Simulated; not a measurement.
# CoPt2Cr, r2SCAN with spin-orbit coupling: a self-consistent calculation at fixed positions

Program: an electronic-structure code (development build), plane waves with its own PAW datasets. The cell matches entry 1525473 of the Crystallography Open Database, at 1.024 times its volume per atom.

## Input

Lengths are in Å, energies in eV and positions fractional. Keys for the starting density, mixing and convergence are left out.

```yaml
crystal:
  lattice:
    - [3.849261, 0.0, 0.0]
    - [0.0, 3.849261, 0.0]
    - [0.0, 0.0, 3.775683]
  atoms:
    - { symbol: Co, position: [0.5, 0.5, 0.0] }
    - { symbol: Pt, position: [0.0, 0.5, 0.5] }
    - { symbol: Pt, position: [0.5, 0.0, 0.5] }
    - { symbol: Cr, position: [0.0, 0.0, 0.0] }
kpoints:
  mp_grid: { grid: [5, 5, 5], shift: [0.0, 0.0, 0.5] }
magnetization:
  noncollinear: true
  spin_orbit: true
scf:
  occupations: { method: methfessel_paxton, width: 0.2101 }
hamiltonian:
  pseudopotentials: { kind: paw_fr }
  xc: r2scan
basis:
  ecutwfc: 500
```

## Result

- Free energy: -33534.9731 eV per cell, -8383.7433 eV per atom (its zero depends on the PAW datasets)
- Energy extrapolated to zero smearing: -33534.9693 eV per cell
- Valence electrons: 67
- k-points at the start of the run: 18
- Spin: spinor wavefunctions, with every site's spin moment under 0.01 μB

Electrons near each atom are the smooth valence density's integral over a sphere (radii in Å: Co 1.39, Pt 1.40, Cr 1.40). The spheres may overlap, only waves up to 11 Å⁻¹ are summed, and the values aren't ionic charges.

| Atom | Electrons |
|---|---|
| Co 1 | 16.72 |
| Pt 2 | 17.17 |
| Pt 3 | 17.17 |
| Cr 4 | 13.40 |

Long-wave Fourier components of the smooth valence density, as its integral over the cell times exp(-iG·r), in electrons:

| h k l | d, Å | Re | Im |
|---|---|---|---|
| 0 1 0 | 3.849 | -3.28 | 0.00 |
| 1 0 0 | 3.849 | -3.28 | 0.00 |
| 0 0 1 | 3.776 | -1.25 | 0.00 |
| 1 1 0 | 2.722 | 0.99 | 0.00 |
| 1 -1 0 | 2.722 | 0.99 | 0.00 |
| 0 1 1 | 2.695 | -3.25 | 0.00 |
| 0 1 -1 | 2.695 | -3.25 | 0.00 |
| 1 0 1 | 2.695 | -3.25 | 0.00 |
| 1 0 -1 | 2.695 | -3.25 | 0.00 |
| 1 1 1 | 2.208 | 32.5 | 0.00 |
| 1 1 -1 | 2.208 | 32.5 | 0.00 |
| 1 -1 1 | 2.208 | 32.5 | 0.00 |
| 1 -1 -1 | 2.208 | 32.5 | 0.00 |
| 0 2 0 | 1.925 | 27.3 | 0.00 |

A later search on this cell and these settings reached a lower state, so the state above isn't the ground state.
